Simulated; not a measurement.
# NbF6Li2Cl, r2SCAN: a self-consistent calculation at fixed positions

Program: an electronic-structure code (development build), plane waves with its own PAW datasets. The cell is a crystal's, with a point defect. It was generated, and needn't be a real material.

## Input

Lengths are in Å, energies in eV and positions fractional. Keys for the starting density, mixing and convergence are left out.

```yaml
crystal:
  lattice:
    - [2.663278, 4.684751, 0.110272]
    - [-2.576862, 4.634859, 0.000564]
    - [0.102055, 0.059528, 4.981072]
  atoms:
    - { symbol: Nb, position: [0.057909, 0.978551, 0.98445] }
    - { symbol: F, position: [0.342887, 0.681349, 0.265114] }
    - { symbol: F, position: [3.7e-05, 0.35015, 0.238846] }
    - { symbol: F, position: [0.650448, 0.03126, 0.28598] }
    - { symbol: F, position: [0.968836, 0.662049, 0.718413] }
    - { symbol: F, position: [0.716837, 0.326381, 0.727852] }
    - { symbol: F, position: [0.344383, 0.002496, 0.704255] }
    - { symbol: Li, position: [0.321467, 0.348089, 0.520068] }
    - { symbol: Li, position: [0.721431, 0.635072, 0.464644] }
    - { symbol: Cl, position: [0.725979, 0.62648, 0.988774] }
kpoints:
  mp_grid: { grid: [4, 4, 4], shift: [0.0, 0.5, 0.5] }
magnetization:
  spin_polarized: false
scf:
  occupations: { method: fermi_dirac }
  lower_state_search: "off"
hamiltonian:
  pseudopotentials: { kind: paw }
  xc: r2scan
basis:
  ecutwfc: 500
```

## Result

- Free energy: -10916.3489 eV per cell, -1091.6349 eV per atom (its zero depends on the PAW datasets)
- Energy extrapolated to zero smearing: -10916.1863 eV per cell
- Valence electrons: 68
- k-points at the start of the run: 32
- Spin: not polarised

Electrons near each atom are the smooth valence density's integral over a sphere (radii in Å: Nb 1.40, F 0.96, Li 1.40, Cl 1.28). The spheres may overlap, only waves up to 11 Å⁻¹ are summed, and the values aren't ionic charges.

| Atom | Electrons |
|---|---|
| Nb 1 | 10.74 |
| F 2 | 6.71 |
| F 3 | 6.77 |
| F 4 | 6.69 |
| F 5 | 6.74 |
| F 6 | 6.73 |
| F 7 | 6.72 |
| Li 8 | 3.06 |
| Li 9 | 3.63 |
| Cl 10 | 6.41 |

Long-wave Fourier components of the smooth valence density, as its integral over the cell times exp(-iG·r), in electrons:

| h k l | d, Å | Re | Im |
|---|---|---|---|
| 0 0 1 | 4.977 | 4.66 | 0.73 |
| 1 1 0 | 4.658 | 1.40 | -8.58 |
| 1 0 0 | 4.600 | 6.74 | 4.14 |
| 0 1 0 | 4.530 | 2.73 | 3.65 |
| 1 0 1 | 3.461 | 7.20 | 3.61 |
| 1 1 1 | 3.441 | 9.09 | -6.59 |
| 0 1 -1 | 3.391 | 4.73 | 2.41 |
| 1 1 -1 | 3.362 | 5.99 | -5.09 |
| 0 1 1 | 3.310 | 4.82 | 3.96 |
| 1 0 -1 | 3.301 | 10.2 | -1.66 |
| 2 1 0 | 2.692 | -4.14 | -4.86 |
| 1 2 0 | 2.650 | -0.08 | 1.67 |
| 1 -1 0 | 2.618 | -7.53 | -5.22 |
| 0 0 2 | 2.488 | -16.3 | -1.81 |

This state isn't known to be the ground state.
